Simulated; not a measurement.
# CRh2B2Ce, PBE: a self-consistent calculation at fixed positions

Program: an electronic-structure code (development build), plane waves with its own PAW datasets. The cell is strained, with displaced atoms. It was generated, and needn't be a real material.

## Input

Lengths are in Å, energies in eV and positions fractional. Keys for the starting density, mixing and convergence are left out.

```yaml
crystal:
  lattice:
    - [-0.001163, 3.938025, -0.001002]
    - [3.938202, -0.001163, -0.00255]
    - [1.971896, 1.969758, -5.219639]
  atoms:
    - { symbol: C, position: [0.998352, 0.007634, 0.987407] }
    - { symbol: Rh, position: [0.761938, 0.243382, 0.504116] }
    - { symbol: Rh, position: [0.237109, 0.744012, 0.50802] }
    - { symbol: B, position: [0.149881, 0.14702, 0.695096] }
    - { symbol: B, position: [0.840029, 0.840107, 0.299565] }
    - { symbol: Ce, position: [0.511351, 0.504458, 0.9902] }
kpoints:
  mp_grid: { grid: [5, 5, 4], shift: [0.5, 0.5, 0.0] }
magnetization:
  spin_polarized: false
scf:
  occupations: { method: fermi_dirac }
  lower_state_search: "off"
hamiltonian:
  pseudopotentials: { kind: paw }
  xc: pbe
basis:
  ecutwfc: 420
```

## Result

- Free energy: -19947.5198 eV per cell, -3324.5866 eV per atom (its zero depends on the PAW datasets)
- Energy extrapolated to zero smearing: -19947.4400 eV per cell
- Valence electrons: 56
- k-points at the start of the run: 51
- Spin: not polarised

Electrons near each atom are the smooth valence density's integral over a sphere (radii in Å: C 1.06, Rh 1.40, B 1.15, Ce 1.40). The spheres may overlap, only waves up to 11 Å⁻¹ are summed, and the values aren't ionic charges.

| Atom | Electrons |
|---|---|
| C 1 | 3.98 |
| Rh 2 | 16.52 |
| Rh 3 | 16.52 |
| B 4 | 3.34 |
| B 5 | 3.06 |
| Ce 6 | 9.25 |

Long-wave Fourier components of the smooth valence density, as its integral over the cell times exp(-iG·r), in electrons:

| h k l | d, Å | Re | Im |
|---|---|---|---|
| 0 0 1 | 5.218 | -18.6 | 1.87 |
| 0 1 1 | 3.686 | -1.50 | 0.02 |
| 1 0 1 | 3.685 | -2.76 | 0.50 |
| 1 0 0 | 3.684 | 0.70 | 0.53 |
| 0 1 0 | 3.683 | -1.18 | 0.10 |
| 1 -1 0 | 2.785 | -11.4 | 0.67 |
| 1 1 1 | 2.784 | -11.4 | 0.08 |
| 0 0 2 | 2.609 | 22.4 | -0.73 |
| 0 1 2 | 2.609 | -2.90 | -0.26 |
| 1 0 2 | 2.608 | -2.42 | -0.02 |
| 1 0 -1 | 2.606 | -5.08 | 0.21 |
| 0 1 -1 | 2.606 | -3.22 | 0.00 |
| 1 -1 -1 | 2.458 | 21.7 | -0.34 |
| 1 1 2 | 2.457 | 21.8 | -0.33 |

This state isn't known to be the ground state.
